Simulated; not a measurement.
# Ba2MnTeO6, r2SCAN +U: a self-consistent calculation at fixed positions

Program: an electronic-structure code (development build), plane waves with its own PAW datasets. The cell is a slab in vacuum. It was generated, and needn't be a real material.

## Input

Lengths are in Å, energies in eV and positions fractional. Keys for the starting density, mixing and convergence are left out.

```yaml
crystal:
  lattice:
    - [5.965655, 0.0, 0.0]
    - [-2.935909, 5.241572, 0.0]
    - [0.0, 0.0, 11.878328]
  atoms:
    - { symbol: Ba, position: [0.484311, 0.552015, 0.352628] }
    - { symbol: Ba, position: [0.136474, 0.882313, 0.146019] }
    - { symbol: Mn, position: [0.802151, 0.219165, 0.251512], spin: 4.5 }
    - { symbol: Te, position: [0.458961, 0.543061, 0.045266] }
    - { symbol: O, position: [0.988265, 0.572068, 0.355921] }
    - { symbol: O, position: [0.629721, 0.387731, 0.142479] }
    - { symbol: O, position: [0.632996, 0.858991, 0.141198] }
    - { symbol: O, position: [0.985424, 0.044789, 0.361774] }
    - { symbol: O, position: [0.46262, 0.039403, 0.360695] }
    - { symbol: O, position: [0.152432, 0.392972, 0.147284] }
kpoints:
  mp_grid: { grid: [4, 4, 1], shift: [0.0, 0.0, 0.0] }
magnetization:
  spin_polarized: true
scf:
  occupations: { method: gaussian, width: 0.0145 }
hamiltonian:
  pseudopotentials: { kind: paw }
  xc: r2scan
  hubbard:
    projectors: all-electron-ortho-atomic
    sites: [{ species: Mn, l: d, u_eff: 6.25 }]
basis:
  ecutwfc: 500
```

## Result

- Free energy: -26236.6029 eV per cell, -2623.6603 eV per atom (its zero depends on the PAW datasets)
- Energy extrapolated to zero smearing: -26236.6028 eV per cell
- Valence electrons: 87
- k-points at the start of the run: 10
- Spin: collinear
- Total spin moment of the cell: about 3.0 μB

Electrons near each atom are the smooth valence density's integral over a sphere (radii in Å: Ba 1.40, Mn 1.40, Te 1.40, O 0.95). The spheres may overlap, only waves up to 11 Å⁻¹ are summed, and the values aren't ionic charges. The spin moments are the program's own, from other spheres that don't overlap.

| Atom | Electrons | Spin moment, μB |
|---|---|---|
| Ba 1 | 7.29 | 0.02 |
| Ba 2 | 7.30 | 0.01 |
| Mn 3 | 13.88 | 4.25 |
| Te 4 | 14.24 | 0.05 |
| O 5 | 5.40 | -0.68 |
| O 6 | 5.62 | 0.00 |
| O 7 | 5.62 | 0.01 |
| O 8 | 5.37 | -0.75 |
| O 9 | 5.39 | -0.70 |
| O 10 | 5.64 | 0.00 |

Eigenvalues of the Hubbard occupation matrices (spin up; spin down):

- Mn 3 3d: 0.95 0.95 1.00 1.00 1.00; 0.02 0.02 0.03 0.06 0.07

Long-wave Fourier components of the smooth valence density, as the integral over the cell of the density times exp(-iG·r), in electrons:

| h k l | d, Å | Re | Im |
|---|---|---|---|
| 0 0 1 | 11.878 | 13.9 | -61.3 |
| 0 0 2 | 5.939 | -13.1 | -6.76 |
| 0 1 0 | 5.242 | -10.5 | -5.94 |
| 1 0 0 | 5.205 | -9.04 | 6.59 |
| 1 -1 0 | 5.165 | 2.42 | 11.1 |
| 0 1 1 | 4.795 | -21.0 | 5.08 |
| 0 1 -1 | 4.795 | -3.16 | 1.57 |
| 1 0 1 | 4.767 | -2.65 | -2.98 |
| 1 0 -1 | 4.767 | -20.9 | -2.79 |
| 1 -1 1 | 4.737 | 17.3 | 12.1 |
| 1 -1 -1 | 4.737 | 3.78 | 0.19 |
| 0 0 3 | 3.959 | 7.42 | -14.6 |
| 0 1 2 | 3.930 | -8.61 | 20.5 |
| 0 1 -2 | 3.930 | -11.7 | 5.90 |

This state isn't known to be the ground state.
